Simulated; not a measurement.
# Ga2CdS4, BLYP: a self-consistent calculation at fixed positions

Program: an electronic-structure code (development build), plane waves with its own PAW datasets. The cell matches entry 1537372 of the Crystallography Open Database, at 1.044 times its volume per atom.

## Input

Lengths are in Å, energies in eV and positions fractional. Keys for the starting density, mixing and convergence are left out.

```yaml
crystal:
  lattice:
    - [0.0, 5.657208, 0.0]
    - [5.657208, 0.0, 0.0]
    - [2.828604, 2.828604, -5.110358]
  atoms:
    - { symbol: Ga, position: [0.5, 0.5, 0.0] }
    - { symbol: Ga, position: [0.75, 0.25, 0.5] }
    - { symbol: Cd, position: [0.0, 0.0, 0.0] }
    - { symbol: S, position: [0.4, 0.41, 0.72] }
    - { symbol: S, position: [0.59, 0.12, 0.28] }
    - { symbol: S, position: [0.88, 0.87, 0.72] }
    - { symbol: S, position: [0.13, 0.6, 0.28] }
kpoints:
  mp_grid: { grid: [4, 4, 4], shift: [0.0, 0.0, 0.5] }
magnetization:
  spin_polarized: false
scf:
  occupations: { method: fermi_dirac }
  lower_state_search: "off"
hamiltonian:
  pseudopotentials: { kind: paw }
  xc: blyp
basis:
  ecutwfc: 420
```

## Result

- Free energy: -19487.1867 eV per cell, -2783.8838 eV per atom (its zero depends on the PAW datasets)
- Energy extrapolated to zero smearing: -19487.1867 eV per cell
- Valence electrons: 70
- k-points at the start of the run: 12
- Spin: not polarised

Electrons near each atom are the smooth valence density's integral over a sphere (radii in Å: Ga 1.40, Cd 1.40, S 1.32). The spheres may overlap, only waves up to 11 Å⁻¹ are summed, and the values aren't ionic charges.

| Atom | Electrons |
|---|---|
| Ga 1 | 12.10 |
| Ga 2 | 12.20 |
| Cd 3 | 18.72 |
| S 4 | 5.34 |
| S 5 | 5.34 |
| S 6 | 5.34 |
| S 7 | 5.34 |

Long-wave Fourier components of the smooth valence density, as its integral over the cell times exp(-iG·r), in electrons:

| h k l | d, Å | Re | Im |
|---|---|---|---|
| 0 0 1 | 5.110 | 13.6 | 0.00 |
| 0 1 0 | 4.950 | 4.85 | -10.5 |
| 0 1 1 | 4.950 | 4.85 | 10.5 |
| 1 0 0 | 4.950 | 4.85 | 10.5 |
| 1 0 1 | 4.950 | 4.85 | -10.5 |
| 1 1 1 | 4.000 | 15.7 | 0.00 |
| 1 -1 0 | 4.000 | 15.7 | 0.00 |
| 1 1 0 | 3.150 | 32.4 | 11.2 |
| 1 1 2 | 3.150 | 32.4 | -11.2 |
| 1 -1 1 | 3.150 | 32.4 | 11.2 |
| 1 -1 -1 | 3.150 | 32.4 | -11.2 |
| 0 1 2 | 2.918 | 5.18 | -8.91 |
| 0 1 -1 | 2.918 | 5.18 | 8.91 |
| 1 0 2 | 2.918 | 5.18 | 8.91 |

This state isn't known to be the ground state.
